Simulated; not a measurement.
# Hg2Sn2Cu4S8, r2SCAN: a self-consistent calculation at fixed positions

Program: an electronic-structure code (development build), plane waves with its own PAW datasets. The cell is a slab in vacuum. It was generated, and needn't be a real material.

## Input

Lengths are in Å, energies in eV and positions fractional. Keys for the starting density, mixing and convergence are left out.

```yaml
crystal:
  lattice:
    - [6.94094, 0.0, 0.0]
    - [2.393638, -5.053094, 0.0]
    - [0.0, 0.0, 26.11164676]
  atoms:
    - { symbol: Hg, position: [0.166047, 0.910404, 0.36099378] }
    - { symbol: Hg, position: [0.573727, 0.697483, 0.5517303] }
    - { symbol: Sn, position: [0.361686, 0.32865, 0.46899594] }
    - { symbol: Sn, position: [0.824491, 0.088708, 0.66159981] }
    - { symbol: Cu, position: [0.722009, 0.664577, 0.41809562] }
    - { symbol: Cu, position: [0.201415, 0.356883, 0.61698396] }
    - { symbol: Cu, position: [0.540331, 0.191767, 0.32552524] }
    - { symbol: Cu, position: [0.944194, 0.024785, 0.51249421] }
    - { symbol: S, position: [0.689826, 0.412937, 0.47724715] }
    - { symbol: S, position: [0.078951, 0.195955, 0.67447476] }
    - { symbol: S, position: [0.067097, 0.670184, 0.44341587] }
    - { symbol: S, position: [0.476811, 0.453473, 0.63297454] }
    - { symbol: S, position: [0.517923, 0.983485, 0.39182761] }
    - { symbol: S, position: [0.896321, 0.778764, 0.59428394] }
    - { symbol: S, position: [0.841915, 0.32275, 0.34555338] }
    - { symbol: S, position: [0.265275, 0.101085, 0.53268279] }
kpoints:
  mp_grid: { grid: [3, 4, 1], shift: [0.0, 0.0, 0.0] }
magnetization:
  spin_polarized: false
scf:
  occupations: { method: cold, width: 0.083 }
  lower_state_search: "off"
hamiltonian:
  pseudopotentials: { kind: paw }
  xc: r2scan
efield:
  axis: 3
  dipole_correction: true
  amplitude: 0.052
basis:
  ecutwfc: 500
```

## Result

- Free energy: -73502.9467 eV per cell, -4593.9342 eV per atom (its zero depends on the PAW datasets)
- Energy extrapolated to zero smearing: -73502.9535 eV per cell
- Valence electrons: 192
- k-points at the start of the run: 7
- Spin: not polarised

Electrons near each atom are the smooth valence density's integral over a sphere (radii in Å: Hg 1.40, Sn 1.40, Cu 1.40, S 1.32). The spheres may overlap, only waves up to 11 Å⁻¹ are summed, and the values aren't ionic charges.

| Atom | Electrons |
|---|---|
| Hg 1 | 18.48 |
| Hg 2 | 18.63 |
| Sn 3 | 12.38 |
| Sn 4 | 12.45 |
| Cu 5 | 19.19 |
| Cu 6 | 18.69 |
| Cu 7 | 18.31 |
| Cu 8 | 18.30 |
| S 9 | 5.49 |
| S 10 | 5.61 |
| S 11 | 5.45 |
| S 12 | 5.27 |
| S 13 | 5.86 |
| S 14 | 5.33 |
| S 15 | 5.19 |
| S 16 | 5.45 |

Long-wave Fourier components of the smooth valence density, as its integral over the cell times exp(-iG·r), in electrons:

| h k l | d, Å | Re | Im |
|---|---|---|---|
| 0 0 1 | 26.112 | -147 | -9.08 |
| 0 0 2 | 13.056 | 50.0 | 8.45 |
| 0 0 3 | 8.704 | 25.3 | 1.46 |
| 0 0 4 | 6.528 | -35.6 | -10.5 |
| 1 0 0 | 6.273 | -3.87 | 7.54 |
| 1 0 1 | 6.099 | 6.57 | 10.8 |
| 1 0 -1 | 6.099 | -2.11 | -24.1 |
| 1 0 2 | 5.654 | -7.54 | -9.36 |
| 1 0 -2 | 5.654 | 8.60 | 21.6 |
| 0 0 5 | 5.222 | 0.42 | 9.52 |
| 1 1 0 | 5.159 | 3.44 | 2.76 |
| 1 0 3 | 5.089 | 9.35 | -11.7 |
| 1 0 -3 | 5.089 | -11.1 | -5.70 |
| 1 1 1 | 5.061 | 0.68 | -0.32 |

This state isn't known to be the ground state.
